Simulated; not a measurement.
# P2Pd2Y, HSE06: a self-consistent calculation at fixed positions

Program: an electronic-structure code (development build), plane waves with its own PAW datasets. The cell is a known structure type with other elements put in, at an estimated volume. It was generated, and needn't be a real material.

## Input

Lengths are in Å, energies in eV and positions fractional. Keys for the starting density, mixing and convergence are left out.

```yaml
crystal:
  lattice:
    - [0.0, 3.999376, 0.0]
    - [3.999376, 0.0, 0.0]
    - [1.999688, 1.999688, -4.835732]
  atoms:
    - { symbol: P, position: [0.375, 0.375, 0.25] }
    - { symbol: P, position: [0.625, 0.625, 0.75] }
    - { symbol: Pd, position: [0.75, 0.25, 0.5] }
    - { symbol: Pd, position: [0.25, 0.75, 0.5] }
    - { symbol: "Y", position: [0.0, 0.0, 0.0] }
kpoints:
  mp_grid: { grid: [3, 3, 3], shift: [0, 0, 0] }
magnetization:
  spin_polarized: false
scf:
  occupations: { method: fermi_dirac, width: 0.0704 }
hamiltonian:
  pseudopotentials: { kind: paw }
  xc: hse06
basis:
  ecutwfc: 420
```

## Result

The hybrid ran on the mesh above. Its free energy and density were then corrected to a 5×5×4 mesh, by adding the change that a PBE run showed between the two meshes.

- Free energy: -19318.8217 eV per cell, -3863.7643 eV per atom (its zero depends on the PAW datasets)
- Valence electrons: 57
- k-points at the start of the run: 6
- Spin: not polarised

Electrons near each atom are the smooth valence density's integral over a sphere (radii in Å: P 1.39, Pd 1.40, Y 1.40). The spheres may overlap, only waves up to 11 Å⁻¹ are summed, and the values aren't ionic charges.

| Atom | Electrons |
|---|---|
| P 1 | 5.14 |
| P 2 | 5.14 |
| Pd 3 | 17.93 |
| Pd 4 | 17.93 |
| Y 5 | 8.86 |

Long-wave Fourier components of the smooth valence density, as its integral over the cell times exp(-iG·r), in electrons:

| h k l | d, Å | Re | Im |
|---|---|---|---|
| 0 0 1 | 4.836 | -22.2 | 0.00 |
| 0 1 0 | 3.696 | 2.86 | 0.00 |
| 0 1 1 | 3.696 | 2.86 | 0.00 |
| 1 0 0 | 3.696 | 2.86 | 0.00 |
| 1 0 1 | 3.696 | 2.86 | 0.00 |
| 1 1 1 | 2.828 | -14.4 | 0.00 |
| 1 -1 0 | 2.828 | -14.4 | 0.00 |
| 0 1 2 | 2.510 | 5.62 | 0.00 |
| 0 1 -1 | 2.510 | 5.62 | 0.00 |
| 1 0 2 | 2.510 | 5.62 | 0.00 |
| 1 0 -1 | 2.510 | 5.62 | 0.00 |
| 1 1 0 | 2.441 | 23.2 | 0.00 |
| 1 1 2 | 2.441 | 23.2 | 0.00 |
| 1 -1 1 | 2.441 | 23.2 | 0.00 |

This state isn't known to be the ground state.
